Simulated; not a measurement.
# YO3V, HSE06: a self-consistent calculation at fixed positions

Program: an electronic-structure code (development build), plane waves with its own PAW datasets. The cell is a known structure type with other elements put in, at an estimated volume. It was generated, and needn't be a real material.

## Input

Lengths are in Å, energies in eV and positions fractional. Keys for the starting density, mixing and convergence are left out.

```yaml
crystal:
  lattice:
    - [3.824475, 0.0, 0.0]
    - [0.0, 3.824475, 0.0]
    - [0.0, 0.0, 3.824475]
  atoms:
    - { symbol: "Y", position: [0.0, 0.0, 0.0] }
    - { symbol: O, position: [0.5, 0.5, 0.0] }
    - { symbol: O, position: [0.0, 0.5, 0.5] }
    - { symbol: O, position: [0.5, 0.0, 0.5] }
    - { symbol: V, position: [0.5, 0.5, 0.5], spin: 2.0 }
kpoints:
  mp_grid: { grid: [5, 5, 5], shift: [0, 0, 0] }
magnetization:
  spin_polarized: true
scf:
  occupations: { method: gaussian, width: 0.0179 }
hamiltonian:
  pseudopotentials: { kind: paw }
  xc: hse06
basis:
  ecutwfc: 420
```

## Result

- Free energy: -8470.6996 eV per cell, -1694.1399 eV per atom (its zero depends on the PAW datasets)
- Energy extrapolated to zero smearing: -8470.6996 eV per cell
- Valence electrons: 42
- k-points at the start of the run: 10
- Spin: collinear
- Total spin moment of the cell: about 2.0 μB

Electrons near each atom are the smooth valence density's integral over a sphere (radii in Å: Y 1.40, O 0.95, V 1.40). The spheres may overlap, only waves up to 11 Å⁻¹ are summed, and the values aren't ionic charges. The spin moments are the program's own, from other spheres that don't overlap.

| Atom | Electrons | Spin moment, μB |
|---|---|---|
| Y 1 | 8.53 | 0.03 |
| O 2 | 5.81 | 0.02 |
| O 3 | 5.81 | 0.02 |
| O 4 | 5.81 | 0.02 |
| V 5 | 13.74 | 1.44 |

Long-wave Fourier components of the smooth valence density, as the integral over the cell of the density times exp(-iG·r), in electrons:

| h k l | d, Å | Re | Im |
|---|---|---|---|
| 0 0 1 | 3.825 | -8.23 | 0.00 |
| 0 1 0 | 3.825 | -8.23 | 0.00 |
| 1 0 0 | 3.825 | -8.23 | 0.00 |
| 0 1 1 | 2.704 | 8.04 | 0.00 |
| 0 1 -1 | 2.704 | 7.93 | 0.00 |
| 1 0 1 | 2.704 | 7.93 | 0.00 |
| 1 0 -1 | 2.704 | 8.04 | 0.00 |
| 1 1 0 | 2.704 | 7.93 | 0.00 |
| 1 -1 0 | 2.704 | 8.04 | 0.00 |
| 1 1 1 | 2.208 | 7.46 | 0.00 |
| 1 1 -1 | 2.208 | 7.46 | 0.00 |
| 1 -1 1 | 2.208 | 7.46 | 0.00 |
| 1 -1 -1 | 2.208 | 7.36 | 0.00 |
| 0 0 2 | 1.912 | 16.5 | 0.00 |

This state isn't known to be the ground state. A hybrid can settle in a wrong state on a partly filled d or f shell, so these values are doubtful.
